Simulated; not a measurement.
# Ti2O4, PBE with spin-orbit coupling: a self-consistent calculation at fixed positions

Program: an electronic-structure code (development build), plane waves with its own PAW datasets. The cell is strained, with displaced atoms. It was generated, and needn't be a real material.

## Input

Lengths are in Å, energies in eV and positions fractional. Keys for the starting density, mixing and convergence are left out.

```yaml
crystal:
  lattice:
    - [-1.9547352, 1.98486941, 4.89946493]
    - [1.93488145, -1.94861355, 4.87716268]
    - [1.90726202, 1.90114037, -4.88505408]
  atoms:
    - { symbol: Ti, position: [0.99641814, 0.99915765, 0.01189458], spin: 1, spin_axis: [0.34192, 0.34082, -0.87575] }
    - { symbol: Ti, position: [0.75015586, 0.25266139, 0.49718476], spin: 1, spin_axis: [0.34192, 0.34082, -0.87575] }
    - { symbol: O, position: [0.17234883, 0.19808136, 0.99542727] }
    - { symbol: O, position: [0.94909005, 0.46732005, 0.54015857] }
    - { symbol: O, position: [0.58294569, 0.07350887, 0.51074851] }
    - { symbol: O, position: [0.80434529, 0.79488443, 0.97890503] }
kpoints:
  mp_grid: { grid: [5, 5, 7], shift: [0.5, 0.5, 0.0] }
magnetization:
  noncollinear: true
  spin_orbit: true
scf:
  occupations: { method: fermi_dirac }
hamiltonian:
  pseudopotentials: { kind: paw_fr }
  xc: pbe
basis:
  ecutwfc: 420
```

## Result

- Free energy: -7275.6354 eV per cell, -1212.6059 eV per atom (its zero depends on the PAW datasets)
- Energy extrapolated to zero smearing: -7275.6354 eV per cell
- Valence electrons: 48
- k-points at the start of the run: 175
- Spin: spinor wavefunctions, with every site's spin moment under 0.01 μB

Electrons near each atom are the smooth valence density's integral over a sphere (radii in Å: Ti 1.40, O 0.95). The spheres may overlap, only waves up to 11 Å⁻¹ are summed, and the values aren't ionic charges.

| Atom | Electrons |
|---|---|
| Ti 1 | 12.02 |
| Ti 2 | 12.35 |
| O 3 | 5.74 |
| O 4 | 5.82 |
| O 5 | 5.78 |
| O 6 | 5.83 |

Long-wave Fourier components of the smooth valence density, as its integral over the cell times exp(-iG·r), in electrons:

| h k l | d, Å | Re | Im |
|---|---|---|---|
| 1 1 -1 | 4.888 | -0.69 | 0.63 |
| 1 0 0 | 3.619 | 12.5 | 12.6 |
| 0 1 -1 | 3.601 | 11.7 | 12.6 |
| 1 0 -1 | 3.580 | 12.6 | -12.2 |
| 0 1 0 | 3.570 | 10.4 | -11.1 |
| 1 -1 0 | 2.766 | -0.03 | 0.21 |
| 0 0 1 | 2.699 | 0.08 | 1.40 |
| 2 1 -1 | 2.506 | -0.20 | 1.47 |
| 2 1 -2 | 2.490 | -1.19 | -0.43 |
| 1 2 -2 | 2.488 | -1.25 | 2.87 |
| 1 2 -1 | 2.480 | -1.95 | -0.61 |
| 2 2 -2 | 2.444 | 11.0 | 0.92 |
| 2 0 -1 | 2.416 | 2.50 | 0.47 |
| 0 2 -1 | 2.399 | 0.40 | 0.96 |

This state isn't known to be the ground state.
